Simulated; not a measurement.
# Na2Be2H6, LDA: a self-consistent calculation at fixed positions

Program: an electronic-structure code (development build), plane waves with its own PAW datasets. The cell is a slab in vacuum. It was generated, and needn't be a real material.

## Input

Lengths are in Å, energies in eV and positions fractional. Keys for the starting density, mixing and convergence are left out.

```yaml
crystal:
  lattice:
    - [3.223558, 0.0, 0.0]
    - [-0.025968, -3.174124, 0.0]
    - [0.0, 0.0, 18.733358]
  atoms:
    - { symbol: Na, position: [0.502556, 0.511699, 0.122401] }
    - { symbol: Na, position: [0.484962, 0.52397, 0.29824] }
    - { symbol: Be, position: [0.009023, 0.004826, 0.041461] }
    - { symbol: Be, position: [0.005501, 0.010769, 0.209149] }
    - { symbol: H, position: [0.001656, 0.0078, 0.126852] }
    - { symbol: H, position: [0.013116, 0.024279, 0.292231] }
    - { symbol: H, position: [0.994383, 0.510858, 0.042145] }
    - { symbol: H, position: [0.003777, 0.5107, 0.208442] }
    - { symbol: H, position: [0.514413, 0.993446, 0.040717] }
    - { symbol: H, position: [0.510836, 0.023834, 0.207974] }
kpoints:
  mp_grid: { grid: [6, 6, 1], shift: [0.5, 0.5, 0.0] }
magnetization:
  spin_polarized: false
scf:
  occupations: { method: gaussian, width: 0.1089 }
  lower_state_search: "off"
hamiltonian:
  pseudopotentials: { kind: paw }
  xc: lda
basis:
  ecutwfc: 420
```

## Result

- Free energy: -3203.5762 eV per cell, -320.3576 eV per atom (its zero depends on the PAW datasets)
- Energy extrapolated to zero smearing: -3203.5762 eV per cell
- Valence electrons: 28
- k-points at the start of the run: 18
- Spin: not polarised

Electrons near each atom are the smooth valence density's integral over a sphere (radii in Å: Na 1.40, Be 1.31, H 0.66). The spheres may overlap, only waves up to 11 Å⁻¹ are summed, and the values aren't ionic charges.

| Atom | Electrons |
|---|---|
| Na 1 | 8.61 |
| Na 2 | 8.40 |
| Be 3 | 2.09 |
| Be 4 | 2.47 |
| H 5 | 0.71 |
| H 6 | 0.66 |
| H 7 | 0.70 |
| H 8 | 0.71 |
| H 9 | 0.69 |
| H 10 | 0.70 |

Long-wave Fourier components of the smooth valence density, as its integral over the cell times exp(-iG·r), in electrons:

| h k l | d, Å | Re | Im |
|---|---|---|---|
| 0 0 1 | 18.733 | 9.02 | -21.2 |
| 0 0 2 | 9.367 | -7.71 | -7.93 |
| 0 0 3 | 6.245 | 0.94 | -0.92 |
| 0 0 4 | 4.683 | -2.37 | -8.52 |
| 0 0 5 | 3.747 | -11.1 | 1.48 |
| 1 0 0 | 3.224 | -10.8 | -0.54 |
| 1 0 1 | 3.177 | -2.51 | 9.42 |
| 1 0 -1 | 3.177 | -1.34 | -8.72 |
| 0 1 0 | 3.174 | -10.8 | 1.33 |
| 0 1 1 | 3.130 | -0.84 | 9.13 |
| 0 1 -1 | 3.130 | -3.02 | -8.91 |
| 0 0 6 | 3.122 | 1.00 | 10.6 |
| 1 0 2 | 3.048 | 4.99 | 2.65 |
| 1 0 -2 | 3.048 | 3.93 | -1.39 |

This state isn't known to be the ground state.
